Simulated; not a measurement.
# Fe4O8Ag4, PBE +U: a self-consistent calculation at fixed positions

Program: an electronic-structure code (development build), plane waves with its own PAW datasets. The cell matches entry 2105341 of the Crystallography Open Database, at 1.014 times its volume per atom.

## Input

Lengths are in Å, energies in eV and positions fractional. Keys for the starting density, mixing and convergence are left out.

```yaml
crystal:
  lattice:
    - [3.05298468, 0.0, 0.0]
    - [-3.05298468, 5.28792216, 0.0]
    - [0.0, 0.0, 12.45203852]
  atoms:
    - { symbol: Fe, position: [0.0, 0.0, 0.0] }
    - { symbol: Fe, position: [0.0, 0.5, 0.0] }
    - { symbol: Fe, position: [0.0, 0.0, 0.5] }
    - { symbol: Fe, position: [0.0, 0.5, 0.5] }
    - { symbol: O, position: [0.3333, 0.33335, 0.0833] }
    - { symbol: O, position: [0.3333, 0.83335, 0.0833] }
    - { symbol: O, position: [0.6666, 0.16665, 0.5833] }
    - { symbol: O, position: [0.6666, 0.66665, 0.5833] }
    - { symbol: O, position: [0.3333, 0.33335, 0.4167] }
    - { symbol: O, position: [0.3333, 0.83335, 0.4167] }
    - { symbol: O, position: [0.6667, 0.1667, 0.9167] }
    - { symbol: O, position: [0.6667, 0.6667, 0.9167] }
    - { symbol: Ag, position: [0.3333, 0.33335, 0.25] }
    - { symbol: Ag, position: [0.3333, 0.83335, 0.25] }
    - { symbol: Ag, position: [0.6666, 0.16665, 0.75] }
    - { symbol: Ag, position: [0.6666, 0.66665, 0.75] }
kpoints:
  mp_grid: { grid: [7, 4, 2], shift: [0.0, 0.5, 0.0] }
magnetization:
  spin_polarized: true
scf:
  occupations: { method: gaussian, width: 0.1545 }
hamiltonian:
  pseudopotentials: { kind: paw }
  xc: pbe
  hubbard:
    projectors: all-electron-ortho-atomic
    sites: [{ species: Fe, l: d, u_eff: 2.67 }]
basis:
  ecutwfc: 420
```

## Result

- Free energy: -52812.3727 eV per cell, -3300.7733 eV per atom (its zero depends on the PAW datasets)
- Energy extrapolated to zero smearing: -52812.3727 eV per cell
- Valence electrons: 188
- k-points at the start of the run: 28 (the crystal's symmetry wasn't imposed)
- Spin: collinear
- Total spin moment of the cell: about 0.0 μB

Electrons near each atom are the smooth valence density's integral over a sphere (radii in Å: Fe 1.40, O 0.95, Ag 1.40). The spheres may overlap, only waves up to 11 Å⁻¹ are summed, and the values aren't ionic charges. The spin moments are the program's own, from other spheres that don't overlap.

| Atom | Electrons | Spin moment, μB |
|---|---|---|
| Fe 1 | 15.67 | -3.86 |
| Fe 2 | 15.67 | 3.86 |
| Fe 3 | 15.67 | 3.86 |
| Fe 4 | 15.67 | -3.86 |
| O 5 | 5.70 | 0.09 |
| O 6 | 5.70 | -0.09 |
| O 7 | 5.70 | 0.09 |
| O 8 | 5.70 | -0.09 |
| O 9 | 5.70 | -0.09 |
| O 10 | 5.70 | 0.09 |
| O 11 | 5.70 | -0.09 |
| O 12 | 5.70 | 0.09 |
| Ag 13 | 18.12 | 0.00 |
| Ag 14 | 18.12 | 0.00 |
| Ag 15 | 18.12 | 0.00 |
| Ag 16 | 18.12 | 0.00 |

Long-wave Fourier components of the smooth valence density, as its integral over the cell times exp(-iG·r), in electrons:

| h k l | d, Å | Re | Im |
|---|---|---|---|
| 0 0 2 | 6.226 | 12.0 | 0.00 |
| 0 0 4 | 3.113 | 79.3 | 0.00 |
| 1 0 0 | 2.644 | 2.33 | -0.01 |
| 1 -2 0 | 2.644 | 2.33 | -0.01 |
| 0 2 0 | 2.644 | 2.35 | 0.00 |
| 1 0 1 | 2.586 | -52.5 | -0.01 |
| 1 0 -1 | 2.586 | 52.5 | 0.02 |
| 1 -2 1 | 2.586 | 52.5 | 0.02 |
| 1 -2 -1 | 2.586 | -52.5 | -0.02 |
| 0 2 1 | 2.586 | 52.5 | 0.00 |
| 0 2 -1 | 2.586 | -52.5 | 0.00 |
| 1 0 2 | 2.434 | 52.7 | 0.01 |
| 1 0 -2 | 2.434 | 52.7 | 0.00 |
| 1 -2 2 | 2.434 | 52.7 | 0.00 |

This state isn't known to be the ground state.
